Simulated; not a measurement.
# W4Te8, a composed functional: a self-consistent calculation at fixed positions

Program: an electronic-structure code (development build), plane waves with its own PAW datasets. The cell is strained, with displaced atoms. It was generated, and needn't be a real material.

## Input

Lengths are in Å, energies in eV and positions fractional. Keys for the starting density, mixing and convergence are left out.

```yaml
crystal:
  lattice:
    - [6.176527, -0.165181, -0.15864]
    - [-0.091925, 3.522866, -0.100748]
    - [-0.355311, -0.405472, 14.580661]
  atoms:
    - { symbol: W, position: [0.542331, 0.971592, 0.98756] }
    - { symbol: W, position: [0.441825, 0.511607, 0.479629] }
    - { symbol: W, position: [0.892619, 0.495459, 0.006488] }
    - { symbol: W, position: [0.075304, 0.051402, 0.499624] }
    - { symbol: Te, position: [0.283024, 0.509855, 0.09644] }
    - { symbol: Te, position: [0.707246, 0.021932, 0.58277] }
    - { symbol: Te, position: [0.340188, 0.989549, 0.345258] }
    - { symbol: Te, position: [0.655706, 0.498644, 0.842539] }
    - { symbol: Te, position: [0.890851, 0.482958, 0.387182] }
    - { symbol: Te, position: [0.188136, 0.987328, 0.891157] }
    - { symbol: Te, position: [0.785555, 0.96404, 0.13575] }
    - { symbol: Te, position: [0.202051, 0.503212, 0.634458] }
kpoints:
  mp_grid: { grid: [3, 5, 2], shift: [0.0, 0.0, 0.0] }
magnetization:
  spin_polarized: false
scf:
  occupations: { method: fermi_dirac }
  lower_state_search: "off"
hamiltonian:
  pseudopotentials: { kind: paw }
  xc:
    exchange: { pbe: { weight: 1.0, kappa: 0.846, mu: 0.2383 } }
    correlation: { pbe: { weight: 1.0, beta: 0.054 } }
basis:
  ecutwfc: 420
```

## Result

- Free energy: -97710.7963 eV per cell, -8142.5664 eV per atom (its zero depends on the PAW datasets)
- Energy extrapolated to zero smearing: -97710.7475 eV per cell
- Valence electrons: 184
- k-points at the start of the run: 16
- Spin: not polarised

Electrons near each atom are the smooth valence density's integral over a sphere (radii in Å: W 1.40, Te 1.40). The spheres may overlap, only waves up to 11 Å⁻¹ are summed, and the values aren't ionic charges.

| Atom | Electrons |
|---|---|
| W 1 | 12.58 |
| W 2 | 12.45 |
| W 3 | 12.49 |
| W 4 | 12.70 |
| Te 5 | 14.20 |
| Te 6 | 14.28 |
| Te 7 | 14.23 |
| Te 8 | 14.15 |
| Te 9 | 14.27 |
| Te 10 | 14.19 |
| Te 11 | 14.34 |
| Te 12 | 14.25 |

Long-wave Fourier components of the smooth valence density, as its integral over the cell times exp(-iG·r), in electrons:

| h k l | d, Å | Re | Im |
|---|---|---|---|
| 0 0 1 | 14.548 | -0.71 | -2.62 |
| 0 0 2 | 7.274 | 51.8 | 4.59 |
| 1 0 0 | 6.164 | -1.25 | -3.25 |
| 1 0 -1 | 5.785 | -5.34 | 14.2 |
| 1 0 1 | 5.572 | -5.74 | 7.66 |
| 0 0 3 | 4.849 | -2.34 | -2.44 |
| 1 0 -2 | 4.829 | -1.84 | 5.38 |
| 1 0 2 | 4.586 | 6.26 | -3.13 |
| 1 0 -3 | 3.912 | 1.31 | -6.41 |
| 1 0 3 | 3.718 | 3.38 | -12.9 |
| 0 0 4 | 3.637 | -36.6 | -13.2 |
| 0 1 0 | 3.515 | -0.84 | 1.25 |
| 0 1 -1 | 3.463 | -1.42 | 14.0 |
| 0 1 1 | 3.372 | 2.58 | 1.35 |

This state isn't known to be the ground state.
